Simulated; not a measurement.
# Zr2O4, r2SCAN: a self-consistent calculation at fixed positions

Program: an electronic-structure code (development build), plane waves with its own PAW datasets. The cell is a known structure type with other elements put in, then strained and with its atoms displaced. It was generated, and needn't be a real material.

## Input

Lengths are in Å, energies in eV and positions fractional. Keys for the starting density, mixing and convergence are left out.

```yaml
crystal:
  lattice:
    - [0.045447, 3.240348, 3.16755]
    - [3.382312, -0.063744, 3.276741]
    - [3.416141, 3.383367, -0.097572]
  atoms:
    - { symbol: Zr, position: [0.099074, 0.947942, 0.967904] }
    - { symbol: Zr, position: [0.237608, 0.239191, 0.235479] }
    - { symbol: O, position: [0.674235, 0.653478, 0.603443] }
    - { symbol: O, position: [0.171632, 0.544022, 0.620808] }
    - { symbol: O, position: [0.708915, 0.62139, 0.115214] }
    - { symbol: O, position: [0.580494, 0.090086, 0.652668] }
kpoints:
  mp_grid: { grid: [5, 5, 5], shift: [0.0, 0.5, 0.5] }
magnetization:
  spin_polarized: false
scf:
  occupations: { method: gaussian, width: 0.1388 }
  lower_state_search: "off"
hamiltonian:
  pseudopotentials: { kind: paw }
  xc: r2scan
basis:
  ecutwfc: 500
```

## Result

- Free energy: -10655.1343 eV per cell, -1775.8557 eV per atom (its zero depends on the PAW datasets)
- Energy extrapolated to zero smearing: -10655.1088 eV per cell
- Valence electrons: 48
- k-points at the start of the run: 63
- Spin: not polarised

Electrons near each atom are the smooth valence density's integral over a sphere (radii in Å: Zr 1.40, O 0.95). The spheres may overlap, only waves up to 11 Å⁻¹ are summed, and the values aren't ionic charges.

| Atom | Electrons |
|---|---|
| Zr 1 | 10.03 |
| Zr 2 | 9.91 |
| O 3 | 5.42 |
| O 4 | 5.39 |
| O 5 | 5.49 |
| O 6 | 5.48 |

Long-wave Fourier components of the smooth valence density, as its integral over the cell times exp(-iG·r), in electrons:

| h k l | d, Å | Re | Im |
|---|---|---|---|
| 0 0 1 | 3.950 | 1.30 | 1.29 |
| 0 1 0 | 3.899 | 0.40 | 1.35 |
| 1 1 1 | 3.796 | 0.46 | -1.92 |
| 1 0 0 | 3.728 | 0.95 | -4.30 |
| 0 1 1 | 3.376 | 0.79 | 3.06 |
| 1 0 1 | 3.338 | 2.63 | -4.41 |
| 1 1 0 | 3.266 | -7.85 | -2.56 |
| 0 1 -1 | 2.411 | 8.38 | -0.27 |
| 1 1 2 | 2.402 | 8.46 | 5.61 |
| 1 2 1 | 2.353 | 7.68 | 3.08 |
| 1 -1 0 | 2.346 | 7.30 | -3.52 |
| 1 0 -1 | 2.342 | 7.29 | -0.01 |
| 2 1 1 | 2.265 | 5.40 | -0.09 |
| 1 0 2 | 2.060 | 7.15 | 6.17 |

This state isn't known to be the ground state.
